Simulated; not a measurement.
# Li2V4O8, r2SCAN: a self-consistent calculation at fixed positions

Program: an electronic-structure code (development build), plane waves with its own PAW datasets. The cell is a known structure type with other elements put in, at an estimated volume. It was generated, and needn't be a real material.

## Input

Lengths are in Å, energies in eV and positions fractional. Keys for the starting density, mixing and convergence are left out.

```yaml
crystal:
  lattice:
    - [0.0, 4.16233269, 4.16233269]
    - [4.16233269, 0.0, 4.16233269]
    - [4.16233269, 4.16233269, 0.0]
  atoms:
    - { symbol: Li, position: [0.125, 0.125, 0.125] }
    - { symbol: Li, position: [0.875, 0.875, 0.875] }
    - { symbol: V, position: [0.5, 0.5, 0.5] }
    - { symbol: V, position: [0.0, 0.5, 0.5] }
    - { symbol: V, position: [0.5, 0.5, 0.0] }
    - { symbol: V, position: [0.5, 0.0, 0.5] }
    - { symbol: O, position: [0.261, 0.261, 0.261] }
    - { symbol: O, position: [0.283, 0.739, 0.739] }
    - { symbol: O, position: [0.261, 0.261, 0.717] }
    - { symbol: O, position: [0.739, 0.283, 0.739] }
    - { symbol: O, position: [0.717, 0.261, 0.261] }
    - { symbol: O, position: [0.739, 0.739, 0.739] }
    - { symbol: O, position: [0.261, 0.717, 0.261] }
    - { symbol: O, position: [0.739, 0.739, 0.283] }
kpoints:
  mp_grid: { grid: [4, 4, 4], shift: [0.0, 0.0, 0.0] }
magnetization:
  spin_polarized: false
scf:
  occupations: { method: fermi_dirac }
  lower_state_search: "off"
hamiltonian:
  pseudopotentials: { kind: paw }
  xc: r2scan
basis:
  ecutwfc: 500
```

## Result

- Free energy: -16641.0181 eV per cell, -1188.6442 eV per atom (its zero depends on the PAW datasets)
- Energy extrapolated to zero smearing: -16640.7793 eV per cell
- Valence electrons: 106
- k-points at the start of the run: 8
- Spin: not polarised

Electrons near each atom are the smooth valence density's integral over a sphere (radii in Å: Li 1.40, V 1.40, O 0.95). The spheres may overlap, only waves up to 11 Å⁻¹ are summed, and the values aren't ionic charges.

| Atom | Electrons |
|---|---|
| Li 1 | 3.55 |
| Li 2 | 3.55 |
| V 3 | 12.94 |
| V 4 | 12.94 |
| V 5 | 12.94 |
| V 6 | 12.94 |
| O 7 | 5.76 |
| O 8 | 5.76 |
| O 9 | 5.76 |
| O 10 | 5.76 |
| O 11 | 5.76 |
| O 12 | 5.76 |
| O 13 | 5.76 |
| O 14 | 5.76 |

Long-wave Fourier components of the smooth valence density, as its integral over the cell times exp(-iG·r), in electrons:

| h k l | d, Å | Re | Im |
|---|---|---|---|
| 0 0 1 | 4.806 | -22.1 | 0.00 |
| 0 1 0 | 4.806 | -22.1 | 0.00 |
| 1 0 0 | 4.806 | -22.1 | 0.00 |
| 1 1 1 | 4.806 | 22.1 | 0.00 |
| 0 1 -1 | 2.943 | 4.35 | 0.00 |
| 1 0 -1 | 2.943 | 4.35 | 0.00 |
| 1 1 2 | 2.943 | -4.35 | 0.00 |
| 1 2 1 | 2.943 | -4.35 | 0.00 |
| 1 -1 0 | 2.943 | 4.35 | 0.00 |
| 2 1 1 | 2.943 | -4.35 | 0.00 |
| 0 1 2 | 2.510 | -15.6 | 0.00 |
| 0 2 1 | 2.510 | -15.6 | 0.00 |
| 1 0 2 | 2.510 | -15.6 | 0.00 |
| 1 1 -1 | 2.510 | 15.6 | 0.00 |

This state isn't known to be the ground state.
